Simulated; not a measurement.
# Ag4Ta2Se8K2, a composed functional: a self-consistent calculation at fixed positions

Program: an electronic-structure code (development build), plane waves with its own PAW datasets. The cell matches entry 1509660 of the Crystallography Open Database, at 0.984 times its volume per atom.

## Input

Lengths are in Å, energies in eV and positions fractional. Keys for the starting density, mixing and convergence are left out.

```yaml
crystal:
  lattice:
    - [-7.768727, 0.0, 0.0]
    - [0.0, 0.0, 5.699799]
    - [0.0, 9.451422, 2.849899]
  atoms:
    - { symbol: Ag, position: [0.75, 0.80683, 0.21514] }
    - { symbol: Ag, position: [0.25, 0.02197, 0.78486] }
    - { symbol: Ta, position: [0.75, 0.29605, 0.22026] }
    - { symbol: Ta, position: [0.25, 0.51631, 0.77974] }
    - { symbol: Se, position: [0.75, 0.43802, 0.42476] }
    - { symbol: Se, position: [0.25, 0.86278, 0.57524] }
    - { symbol: K, position: [0.75, 0.83527, 0.63326] }
    - { symbol: K, position: [0.25, 0.46853, 0.36674] }
    - { symbol: Se, position: [0.75, 0.64392, 0.0073] }
    - { symbol: Se, position: [0.25, 0.65122, 0.9927] }
    - { symbol: Ag, position: [0.0, 0.3881, 0.0] }
    - { symbol: Ag, position: [0.5, 0.3881, 0.0] }
    - { symbol: Se, position: [0.00584, 0.04716, 0.21884] }
    - { symbol: Se, position: [0.99416, 0.266, 0.78116] }
    - { symbol: Se, position: [0.49416, 0.04716, 0.21884] }
    - { symbol: Se, position: [0.50584, 0.266, 0.78116] }
kpoints:
  mp_grid: { grid: [3, 4, 2], shift: [0.5, 0.0, 0.5] }
magnetization:
  spin_polarized: false
scf:
  occupations: { method: fermi_dirac, width: 0.0212 }
  lower_state_search: "off"
hamiltonian:
  pseudopotentials: { kind: paw }
  xc: { exchange: r2scan, correlation: pbesol }
basis:
  ecutwfc: 500
```

## Result

- Free energy: -97337.6043 eV per cell, -6083.6003 eV per atom (its zero depends on the PAW datasets)
- Energy extrapolated to zero smearing: -97337.6043 eV per cell
- Valence electrons: 248
- k-points at the start of the run: 8
- Spin: not polarised

Electrons near each atom are the smooth valence density's integral over a sphere (radii in Å: Ag 1.40, Ta 1.40, Se 1.40, K 1.40). The spheres may overlap, only waves up to 11 Å⁻¹ are summed, and the values aren't ionic charges.

| Atom | Electrons |
|---|---|
| Ag 1 | 18.47 |
| Ag 2 | 18.47 |
| Ta 3 | 11.43 |
| Ta 4 | 11.43 |
| Se 5 | 15.22 |
| Se 6 | 15.22 |
| K 7 | 7.80 |
| K 8 | 7.80 |
| Se 9 | 15.40 |
| Se 10 | 15.40 |
| Ag 11 | 18.48 |
| Ag 12 | 18.48 |
| Se 13 | 15.30 |
| Se 14 | 15.30 |
| Se 15 | 15.30 |
| Se 16 | 15.30 |

Long-wave Fourier components of the smooth valence density, as its integral over the cell times exp(-iG·r), in electrons:

| h k l | d, Å | Re | Im |
|---|---|---|---|
| 0 0 1 | 9.451 | 52.7 | 0.00 |
| 1 0 1 | 6.002 | 55.4 | 0.00 |
| 1 0 -1 | 6.002 | -55.4 | 0.00 |
| 0 1 0 | 5.457 | -16.1 | -20.6 |
| 0 1 1 | 5.457 | -16.1 | -20.6 |
| 0 0 2 | 4.726 | -23.2 | 0.00 |
| 1 1 0 | 4.465 | 2.36 | -16.2 |
| 1 1 1 | 4.465 | -2.36 | 16.2 |
| 1 -1 0 | 4.465 | -2.36 | -16.2 |
| 1 -1 -1 | 4.465 | 2.36 | 16.2 |
| 0 1 2 | 4.227 | -39.8 | -4.13 |
| 0 1 -1 | 4.227 | -39.8 | -4.13 |
| 1 0 2 | 4.037 | 12.2 | 0.00 |
| 1 0 -2 | 4.037 | -12.2 | 0.00 |

This state isn't known to be the ground state.
